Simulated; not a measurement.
# Ir2Ti2, PBE: a self-consistent calculation at fixed positions

Program: an electronic-structure code (development build), plane waves with its own PAW datasets. The cell is a known structure type with other elements put in, at an estimated volume. It was generated, and needn't be a real material.

## Input

Lengths are in Å, energies in eV and positions fractional. Keys for the starting density, mixing and convergence are left out.

```yaml
crystal:
  lattice:
    - [4.194975, 0.0, 0.0]
    - [0.0, 4.194975, 0.0]
    - [0.0, 0.0, 3.371663]
  atoms:
    - { symbol: Ir, position: [0.0, 0.0, 0.0] }
    - { symbol: Ti, position: [0.0, 0.5, 0.5] }
    - { symbol: Ti, position: [0.5, 0.0, 0.5] }
    - { symbol: Ir, position: [0.5, 0.5, 0.0] }
kpoints:
  mp_grid: { grid: [4, 4, 5], shift: [0.0, 0.0, 0.5] }
magnetization:
  spin_polarized: false
scf:
  occupations: { method: fermi_dirac, width: 0.0149 }
  lower_state_search: "off"
hamiltonian:
  pseudopotentials: { kind: paw }
  xc: pbe
basis:
  ecutwfc: 420
```

## Result

- Free energy: -28873.3135 eV per cell, -7218.3284 eV per atom (its zero depends on the PAW datasets)
- Energy extrapolated to zero smearing: -28873.3119 eV per cell
- Valence electrons: 58
- k-points at the start of the run: 18
- Spin: not polarised

Electrons near each atom are the smooth valence density's integral over a sphere (radii in Å: Ir 1.40, Ti 1.40). The spheres may overlap, only waves up to 11 Å⁻¹ are summed, and the values aren't ionic charges.

| Atom | Electrons |
|---|---|
| Ir 1 | 16.11 |
| Ti 2 | 11.22 |
| Ti 3 | 11.22 |
| Ir 4 | 16.11 |

Long-wave Fourier components of the smooth valence density, as its integral over the cell times exp(-iG·r), in electrons:

| h k l | d, Å | Re | Im |
|---|---|---|---|
| 0 0 1 | 3.372 | 6.13 | 0.00 |
| 1 1 0 | 2.966 | 5.23 | 0.00 |
| 1 -1 0 | 2.966 | 5.23 | 0.00 |
| 1 1 1 | 2.227 | 24.4 | 0.00 |
| 1 1 -1 | 2.227 | 24.4 | 0.00 |
| 1 -1 1 | 2.227 | 24.4 | 0.00 |
| 1 -1 -1 | 2.227 | 24.4 | 0.00 |
| 0 2 0 | 2.098 | 22.5 | 0.00 |
| 2 0 0 | 2.098 | 22.5 | 0.00 |
| 0 2 1 | 1.781 | 0.76 | 0.00 |
| 0 2 -1 | 1.781 | 0.76 | 0.00 |
| 2 0 1 | 1.781 | 0.76 | 0.00 |
| 2 0 -1 | 1.781 | 0.76 | 0.00 |
| 0 0 2 | 1.686 | 15.2 | 0.00 |

This state isn't known to be the ground state.
